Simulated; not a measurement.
# OC2H4, r2SCAN: a self-consistent calculation at fixed positions

Program: an electronic-structure code (development build), plane waves with its own PAW datasets. The system is an isolated atom, molecule or cluster in a periodic box.

## Input

Lengths are in Å, energies in eV and positions fractional. Keys for the starting density, mixing and convergence are left out.

```yaml
crystal:
  lattice:
    - [12.379301, 0.0, 0.0]
    - [0.0, 11.39271, 0.0]
    - [0.0, 0.0, 12.470651]
  atoms:
    - { symbol: O, position: [0.518464697, 0.584796157, 0.45831754] }
    - { symbol: C, position: [0.611124638, 0.561834576, 0.519855461], spin: 2.0 }
    - { symbol: C, position: [0.460268586, 0.477703003, 0.449279166] }
    - { symbol: H, position: [0.588388852, 0.52967988, 0.598313348] }
    - { symbol: H, position: [0.43745705, 0.44524142, 0.52584697] }
    - { symbol: H, position: [0.388875362, 0.491882097, 0.401686652] }
    - { symbol: H, position: [0.509149244, 0.415203843, 0.408512472] }
kpoints:
  mp_grid: { grid: [1, 1, 1], shift: [0.0, 0.0, 0.0] }
magnetization:
  spin_polarized: true
scf:
  occupations: { method: gaussian, width: 0.159 }
hamiltonian:
  pseudopotentials: { kind: paw }
  xc: r2scan
basis:
  ecutwfc: 500
```

## Result

- Free energy: -1131.1421 eV per cell, -161.5917 eV per atom (its zero depends on the PAW datasets)
- Energy extrapolated to zero smearing: -1131.1421 eV per cell
- Valence electrons: 18
- k-points at the start of the run: 1
- Spin: collinear
- Total spin moment of the cell: about 0.0 μB

Electrons near each atom are the smooth valence density's integral over a sphere (radii in Å: O 0.95, C 1.06, H 0.66). The spheres may overlap, only waves up to 11 Å⁻¹ are summed, and the values aren't ionic charges. The spin moments are the program's own, from other spheres that don't overlap.

| Atom | Electrons | Spin moment, μB |
|---|---|---|
| O 1 | 5.95 | 0.09 |
| C 2 | 4.02 | -0.03 |
| C 3 | 4.84 | -0.01 |
| H 4 | 0.90 | 0.01 |
| H 5 | 0.92 | 0.00 |
| H 6 | 0.90 | 0.00 |
| H 7 | 0.93 | 0.00 |

Long-wave Fourier components of the smooth valence density, as its integral over the cell times exp(-iG·r), in electrons:

| h k l | d, Å | Re | Im |
|---|---|---|---|
| 0 0 1 | 12.471 | -16.6 | -2.68 |
| 1 0 0 | 12.379 | -15.9 | 1.91 |
| 0 1 0 | 11.393 | -16.0 | 3.37 |
| 1 0 1 | 8.786 | 13.8 | 0.78 |
| 1 0 -1 | 8.786 | 15.6 | -4.50 |
| 0 1 1 | 8.411 | 14.9 | -0.90 |
| 0 1 -1 | 8.411 | 14.6 | -5.60 |
| 1 1 0 | 8.383 | 12.5 | -4.48 |
| 1 -1 0 | 8.383 | 15.8 | 1.36 |
| 1 1 1 | 6.957 | -10.8 | 2.00 |
| 1 1 -1 | 6.957 | -12.2 | 6.68 |
| 1 -1 1 | 6.957 | -13.5 | -3.57 |
| 1 -1 -1 | 6.957 | -15.7 | 0.99 |
| 0 0 2 | 6.235 | 12.9 | 4.62 |

This state isn't known to be the ground state.
